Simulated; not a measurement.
# MnGeTi2S4, r2SCAN: a self-consistent calculation at fixed positions

Program: an electronic-structure code (development build), plane waves with its own PAW datasets. The cell is a known structure type with other elements put in, at an estimated volume. It was generated, and needn't be a real material.

## Input

Lengths are in Å, energies in eV and positions fractional. Keys for the starting density, mixing and convergence are left out.

```yaml
crystal:
  lattice:
    - [0.0, 5.39612541, 0.0]
    - [5.39612541, 0.0, 0.0]
    - [2.69806271, 2.69806271, -5.28706268]
  atoms:
    - { symbol: Mn, position: [0.0, 0.0, 0.0] }
    - { symbol: Ge, position: [0.5, 0.5, 0.0] }
    - { symbol: Ti, position: [0.75, 0.25, 0.5] }
    - { symbol: Ti, position: [0.25, 0.75, 0.5] }
    - { symbol: S, position: [0.3931, 0.3931, 0.7534] }
    - { symbol: S, position: [0.6069, 0.1465, 0.2466] }
    - { symbol: S, position: [0.8535, 0.8535, 0.7534] }
    - { symbol: S, position: [0.1465, 0.6069, 0.2466] }
kpoints:
  mp_grid: { grid: [4, 4, 4], shift: [0.0, 0.0, 0.0] }
magnetization:
  spin_polarized: false
scf:
  occupations: { method: tetrahedron }
  lower_state_search: "off"
hamiltonian:
  pseudopotentials: { kind: paw }
  xc: r2scan
basis:
  ecutwfc: 500
```

## Result

- Free energy: -16841.4311 eV per cell, -2105.1789 eV per atom (its zero depends on the PAW datasets)
- Valence electrons: 77
- k-points at the start of the run: 13
- Spin: not polarised

Electrons near each atom are the smooth valence density's integral over a sphere (radii in Å: Mn 1.40, Ge 1.40, Ti 1.40, S 1.32). The spheres may overlap, only waves up to 11 Å⁻¹ are summed, and the values aren't ionic charges.

| Atom | Electrons |
|---|---|
| Mn 1 | 14.27 |
| Ge 2 | 13.57 |
| Ti 3 | 11.11 |
| Ti 4 | 11.11 |
| S 5 | 5.65 |
| S 6 | 5.65 |
| S 7 | 5.65 |
| S 8 | 5.65 |

Long-wave Fourier components of the smooth valence density, as its integral over the cell times exp(-iG·r), in electrons:

| h k l | d, Å | Re | Im |
|---|---|---|---|
| 0 0 1 | 5.287 | 5.73 | 0.00 |
| 0 1 0 | 4.806 | -0.44 | 0.00 |
| 0 1 1 | 4.806 | -0.44 | 0.00 |
| 1 0 0 | 4.806 | -0.44 | 0.00 |
| 1 0 1 | 4.806 | -0.44 | 0.00 |
| 1 -1 0 | 3.816 | 5.71 | 0.00 |
| 1 1 1 | 3.816 | 5.71 | 0.00 |
| 1 -1 1 | 3.094 | 35.2 | 10.9 |
| 1 -1 -1 | 3.094 | 35.2 | -10.9 |
| 1 1 0 | 3.094 | 35.2 | 10.9 |
| 1 1 2 | 3.094 | 35.2 | -10.9 |
| 0 1 2 | 2.951 | 1.71 | 0.00 |
| 0 1 -1 | 2.951 | 1.71 | 0.00 |
| 1 0 2 | 2.951 | 1.71 | 0.00 |

This state isn't known to be the ground state.
